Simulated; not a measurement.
# Li2Si2Zn2SnTiPt, a composed functional: a self-consistent calculation at fixed positions

Program: an electronic-structure code (development build), plane waves with its own PAW datasets. The cell is a stack of two films. It was generated, and needn't be a real material.

## Input

Lengths are in Å, energies in eV and positions fractional. Keys for the starting density, mixing and convergence are left out.

```yaml
crystal:
  lattice:
    - [4.127784, 0.075302, 0.026232]
    - [2.129104, 3.51247, 0.072175]
    - [0.077564, 0.201648, 12.267716]
  atoms:
    - { symbol: Li, position: [0.147074, 0.708765, 0.224747] }
    - { symbol: Li, position: [0.116576, 0.721442, 0.510831] }
    - { symbol: Si, position: [0.476632, 0.075152, 0.369124] }
    - { symbol: Si, position: [0.789339, 0.392251, 0.082209] }
    - { symbol: Zn, position: [0.444274, 0.011728, 0.078405] }
    - { symbol: Zn, position: [0.755606, 0.387525, 0.351376] }
    - { symbol: Sn, position: [0.96537, 0.459169, 0.892378] }
    - { symbol: Ti, position: [0.271172, 0.781397, 0.728003] }
    - { symbol: Pt, position: [0.625228, 0.145877, 0.80497] }
kpoints:
  mp_grid: { grid: [5, 5, 2], shift: [0.5, 0.0, 0.5] }
magnetization:
  spin_polarized: false
scf:
  occupations: { method: cold, width: 0.0458 }
  lower_state_search: "off"
hamiltonian:
  pseudopotentials: { kind: paw }
  xc:
    exchange: { pbe: { weight: 1.0, kappa: 0.544, mu: 0.1259 } }
    correlation: lyp
basis:
  ecutwfc: 420
```

## Result

- Free energy: -28952.3675 eV per cell, -3216.9297 eV per atom (its zero depends on the PAW datasets)
- Energy extrapolated to zero smearing: -28952.3672 eV per cell
- Valence electrons: 82
- k-points at the start of the run: 25
- Spin: not polarised

Electrons near each atom are the smooth valence density's integral over a sphere (radii in Å: Li 1.40, Si 1.40, Zn 1.40, Sn 1.40, Ti 1.40, Pt 1.40). The spheres may overlap, only waves up to 11 Å⁻¹ are summed, and the values aren't ionic charges.

| Atom | Electrons |
|---|---|
| Li 1 | 2.67 |
| Li 2 | 2.48 |
| Si 3 | 3.40 |
| Si 4 | 3.58 |
| Zn 5 | 11.62 |
| Zn 6 | 11.57 |
| Sn 7 | 12.60 |
| Ti 8 | 11.01 |
| Pt 9 | 17.37 |

Long-wave Fourier components of the smooth valence density, as its integral over the cell times exp(-iG·r), in electrons:

| h k l | d, Å | Re | Im |
|---|---|---|---|
| 0 0 1 | 12.262 | 16.5 | 14.1 |
| 0 0 2 | 6.131 | -15.4 | 19.7 |
| 0 0 3 | 4.087 | -4.04 | -20.1 |
| 1 1 0 | 3.605 | -0.56 | -1.85 |
| 1 0 0 | 3.491 | -7.58 | 7.10 |
| 1 1 1 | 3.485 | -29.2 | 3.40 |
| 0 1 0 | 3.472 | 1.67 | -8.60 |
| 1 1 -1 | 3.433 | -5.05 | -2.95 |
| 0 1 1 | 3.370 | 4.34 | -0.70 |
| 1 0 -1 | 3.363 | -6.73 | -0.23 |
| 1 0 1 | 3.352 | -0.07 | -0.24 |
| 0 1 -1 | 3.312 | 7.19 | -9.18 |
| 1 1 2 | 3.146 | -15.8 | -5.25 |
| 1 1 -2 | 3.071 | -15.3 | -8.66 |

This state isn't known to be the ground state.
